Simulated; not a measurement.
# Zn10Na10Sb10, r2SCAN: a self-consistent calculation at fixed positions

Program: an electronic-structure code (development build), plane waves with its own PAW datasets. The cell is a slab in vacuum. It was generated, and needn't be a real material.

## Input

Lengths are in Å, energies in eV and positions fractional. Keys for the starting density, mixing and convergence are left out.

```yaml
crystal:
  lattice:
    - [7.541647, 0.0, 0.0]
    - [0.047885, 4.558051, 0.0]
    - [0.0, 0.0, 29.548185]
  atoms:
    - { symbol: Zn, position: [0.482566, 0.764959, 0.115151] }
    - { symbol: Zn, position: [0.481238, 0.775624, 0.261179] }
    - { symbol: Zn, position: [0.491572, 0.778653, 0.407089] }
    - { symbol: Zn, position: [0.45804, 0.762261, 0.566025] }
    - { symbol: Zn, position: [0.473905, 0.784099, 0.709548] }
    - { symbol: Zn, position: [0.488596, 0.255813, 0.03325] }
    - { symbol: Zn, position: [0.501114, 0.273911, 0.188312] }
    - { symbol: Zn, position: [0.501725, 0.271144, 0.339925] }
    - { symbol: Zn, position: [0.471745, 0.272049, 0.482683] }
    - { symbol: Zn, position: [0.451256, 0.305927, 0.630507] }
    - { symbol: Na, position: [0.142774, 0.275452, 0.110591] }
    - { symbol: Na, position: [0.140867, 0.259522, 0.254197] }
    - { symbol: Na, position: [0.123753, 0.260991, 0.411202] }
    - { symbol: Na, position: [0.123313, 0.268166, 0.556648] }
    - { symbol: Na, position: [0.123462, 0.274313, 0.707022] }
    - { symbol: Na, position: [0.834186, 0.722203, 0.041369] }
    - { symbol: Na, position: [0.830425, 0.753693, 0.1856] }
    - { symbol: Na, position: [0.833724, 0.785321, 0.33385] }
    - { symbol: Na, position: [0.829546, 0.763608, 0.483281] }
    - { symbol: Na, position: [0.806994, 0.790144, 0.636373] }
    - { symbol: Sb, position: [0.709438, 0.268407, 0.114708] }
    - { symbol: Sb, position: [0.700941, 0.277934, 0.258121] }
    - { symbol: Sb, position: [0.706618, 0.258458, 0.408541] }
    - { symbol: Sb, position: [0.700254, 0.292918, 0.561176] }
    - { symbol: Sb, position: [0.686213, 0.289238, 0.710305] }
    - { symbol: Sb, position: [0.268744, 0.761556, 0.035885] }
    - { symbol: Sb, position: [0.270859, 0.77234, 0.190854] }
    - { symbol: Sb, position: [0.257307, 0.766173, 0.334755] }
    - { symbol: Sb, position: [0.264645, 0.804861, 0.487603] }
    - { symbol: Sb, position: [0.248878, 0.796969, 0.635267] }
kpoints:
  mp_grid: { grid: [3, 4, 1], shift: [0.5, 0.0, 0.0] }
magnetization:
  spin_polarized: false
scf:
  occupations: { method: fermi_dirac }
  lower_state_search: "off"
hamiltonian:
  pseudopotentials: { kind: paw }
  xc: r2scan
basis:
  ecutwfc: 500
```

## Result

- Free energy: -113142.8217 eV per cell, -3771.4274 eV per atom (its zero depends on the PAW datasets)
- Energy extrapolated to zero smearing: -113142.7702 eV per cell
- Valence electrons: 360
- k-points at the start of the run: 7
- Spin: not polarised

Electrons near each atom are the smooth valence density's integral over a sphere (radii in Å: Zn 1.40, Na 1.40, Sb 1.40). The spheres may overlap, only waves up to 11 Å⁻¹ are summed, and the values aren't ionic charges.

| Atom | Electrons |
|---|---|
| Zn 1 | 11.10 |
| Zn 2 | 11.20 |
| Zn 3 | 11.11 |
| Zn 4 | 11.17 |
| Zn 5 | 11.04 |
| Zn 6 | 10.96 |
| Zn 7 | 11.24 |
| Zn 8 | 11.15 |
| Zn 9 | 11.12 |
| Zn 10 | 11.14 |
| Na 11 | 8.18 |
| Na 12 | 8.22 |
| Na 13 | 8.20 |
| Na 14 | 8.21 |
| Na 15 | 8.16 |
| Na 16 | 8.16 |
| Na 17 | 8.21 |
| Na 18 | 8.20 |
| Na 19 | 8.20 |
| Na 20 | 8.21 |
| Sb 21 | 13.18 |
| Sb 22 | 13.23 |
| Sb 23 | 13.25 |
| Sb 24 | 13.16 |
| Sb 25 | 13.08 |
| Sb 26 | 13.08 |
| Sb 27 | 13.24 |
| Sb 28 | 13.17 |
| Sb 29 | 13.20 |
| Sb 30 | 13.24 |

Long-wave Fourier components of the smooth valence density, as its integral over the cell times exp(-iG·r), in electrons:

| h k l | d, Å | Re | Im |
|---|---|---|---|
| 0 0 1 | 29.548 | -76.7 | -79.2 |
| 0 0 2 | 14.774 | -0.71 | -78.3 |
| 0 0 3 | 9.849 | 26.3 | -21.6 |
| 1 0 0 | 7.541 | -88.9 | -10.5 |
| 0 0 4 | 7.387 | -2.55 | 3.39 |
| 1 0 1 | 7.307 | 17.6 | 20.1 |
| 1 0 -1 | 7.307 | 18.1 | -17.2 |
| 1 0 2 | 6.717 | -2.40 | 9.03 |
| 1 0 -2 | 6.717 | 8.08 | -28.8 |
| 1 0 3 | 5.988 | 0.61 | -0.67 |
| 1 0 -3 | 5.988 | -16.3 | -10.6 |
| 0 0 5 | 5.910 | -8.68 | -18.6 |
| 1 0 4 | 5.277 | -1.52 | -6.00 |
| 1 0 -4 | 5.277 | 2.50 | -2.39 |

This state isn't known to be the ground state.
